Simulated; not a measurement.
# CBi, LDA: a self-consistent calculation at fixed positions

Program: an electronic-structure code (development build), plane waves with its own PAW datasets. The cell is a known structure type with other elements put in, at an estimated volume. It was generated, and needn't be a real material.

## Input

Lengths are in Å, energies in eV and positions fractional. Keys for the starting density, mixing and convergence are left out.

```yaml
crystal:
  lattice:
    - [0.0, 2.71101, 2.71101]
    - [2.71101, 0.0, 2.71101]
    - [2.71101, 2.71101, 0.0]
  atoms:
    - { symbol: C, position: [0.0, 0.0, 0.0] }
    - { symbol: Bi, position: [0.5, 0.5, 0.5] }
kpoints:
  mp_grid: { grid: [6, 6, 6], shift: [0.0, 0.0, 0.0] }
magnetization:
  spin_polarized: false
scf:
  occupations: { method: fermi_dirac }
  lower_state_search: "off"
hamiltonian:
  pseudopotentials: { kind: paw }
  xc: lda
basis:
  ecutwfc: 420
```

## Result

- Free energy: -12324.9798 eV per cell, -6162.4899 eV per atom (its zero depends on the PAW datasets)
- Energy extrapolated to zero smearing: -12324.9560 eV per cell
- Valence electrons: 19
- k-points at the start of the run: 16
- Spin: not polarised

Electrons near each atom are the smooth valence density's integral over a sphere (radii in Å: C 1.06, Bi 1.40). The spheres may overlap, only waves up to 11 Å⁻¹ are summed, and the values aren't ionic charges.

| Atom | Electrons |
|---|---|
| C 1 | 3.27 |
| Bi 2 | 12.65 |

Long-wave Fourier components of the smooth valence density, as its integral over the cell times exp(-iG·r), in electrons:

| h k l | d, Å | Re | Im |
|---|---|---|---|
| 0 0 1 | 3.130 | -5.79 | 0.00 |
| 0 1 0 | 3.130 | -5.79 | 0.00 |
| 1 0 0 | 3.130 | -5.79 | 0.00 |
| 1 1 1 | 3.130 | -5.79 | 0.00 |
| 0 1 1 | 2.711 | 9.00 | 0.00 |
| 1 0 1 | 2.711 | 9.00 | 0.00 |
| 1 1 0 | 2.711 | 9.00 | 0.00 |
| 0 1 -1 | 1.917 | 4.98 | 0.00 |
| 1 0 -1 | 1.917 | 4.98 | 0.00 |
| 1 1 2 | 1.917 | 4.98 | 0.00 |
| 1 2 1 | 1.917 | 4.98 | 0.00 |
| 1 -1 0 | 1.917 | 4.98 | 0.00 |
| 2 1 1 | 1.917 | 4.98 | 0.00 |
| 0 1 2 | 1.635 | -2.29 | 0.00 |

This state isn't known to be the ground state.
